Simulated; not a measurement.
# Tb2, PBE: a self-consistent calculation at fixed positions

Program: an electronic-structure code (development build), plane waves with its own PAW datasets. The cell is a known structure type with other elements put in, at an estimated volume. It was generated, and needn't be a real material.

## Input

Lengths are in Å, energies in eV and positions fractional. Keys for the starting density, mixing and convergence are left out.

```yaml
crystal:
  lattice:
    - [0.0, 2.510637, 2.510637]
    - [2.510637, 0.0, 2.510637]
    - [5.021274, 5.021274, 0.0]
  atoms:
    - { symbol: Tb, position: [0.0, 0.0, 0.0], spin: 5.35, spin_axis: [0.34388, 0.93533, -0.08305] }
    - { symbol: Tb, position: [0.0, 0.0, 0.5], spin: 5.35, spin_axis: [0.11536, 0.56471, 0.81718] }
kpoints:
  mp_grid: { grid: [6, 6, 3], shift: [0.0, 0.0, 0.5] }
magnetization:
  noncollinear: true
  spin_orbit: false
scf:
  occupations: { method: fermi_dirac }
hamiltonian:
  pseudopotentials: { kind: paw }
  xc: pbe
basis:
  ecutwfc: 420
```

## Result

The moments were held by a constraint that the input above leaves out: spin_locking {"lock_directions": true}.

- Free energy: -19887.5243 eV per cell, -9943.7622 eV per atom (its zero depends on the PAW datasets)
- Energy extrapolated to zero smearing: -19887.3393 eV per cell
- Valence electrons: 38
- k-points at the start of the run: 108 (the crystal's symmetry wasn't imposed)
- Spin: spinor wavefunctions
- Total spin moment of the cell: about (2.8, 9.0, 4.4) μB

Electrons near each atom are the smooth valence density's integral over a sphere (radii in Å: Tb 1.40). The spheres may overlap, only waves up to 11 Å⁻¹ are summed, and the values aren't ionic charges. The spin moments are the program's own, under a smooth weight round each atom that overlaps its neighbours', so an atom can show some of a neighbour's spin and they needn't add up to the total.

| Atom | Electrons | Spin moment (x, y, z), μB |
|---|---|---|
| Tb 1 | 16.79 | 1.94, 5.28, -0.46 |
| Tb 2 | 16.79 | 0.65, 3.19, 4.61 |

Long-wave Fourier components of the smooth valence density, as its integral over the cell times exp(-iG·r), in electrons:

| h k l | d, Å | Re | Im |
|---|---|---|---|
| 0 0 2 | 2.899 | 22.4 | 0.00 |
| 0 1 0 | 2.899 | 22.4 | 0.00 |
| 1 0 0 | 2.899 | 22.4 | 0.00 |
| 1 1 2 | 2.899 | 22.4 | 0.00 |
| 0 1 2 | 2.511 | 19.8 | 0.00 |
| 1 0 2 | 2.511 | 19.8 | 0.00 |
| 1 1 0 | 2.511 | 19.8 | 0.00 |
| 0 1 -2 | 1.775 | 12.9 | 0.00 |
| 1 0 -2 | 1.775 | 12.9 | 0.00 |
| 1 1 4 | 1.775 | 12.9 | 0.00 |
| 1 2 2 | 1.775 | 12.9 | 0.00 |
| 1 -1 0 | 1.775 | 12.9 | 0.00 |
| 2 1 2 | 1.775 | 12.9 | 0.00 |
| 0 1 4 | 1.514 | 9.44 | 0.00 |

An open f shell has many self-consistent states, and a run often ends in a higher one.
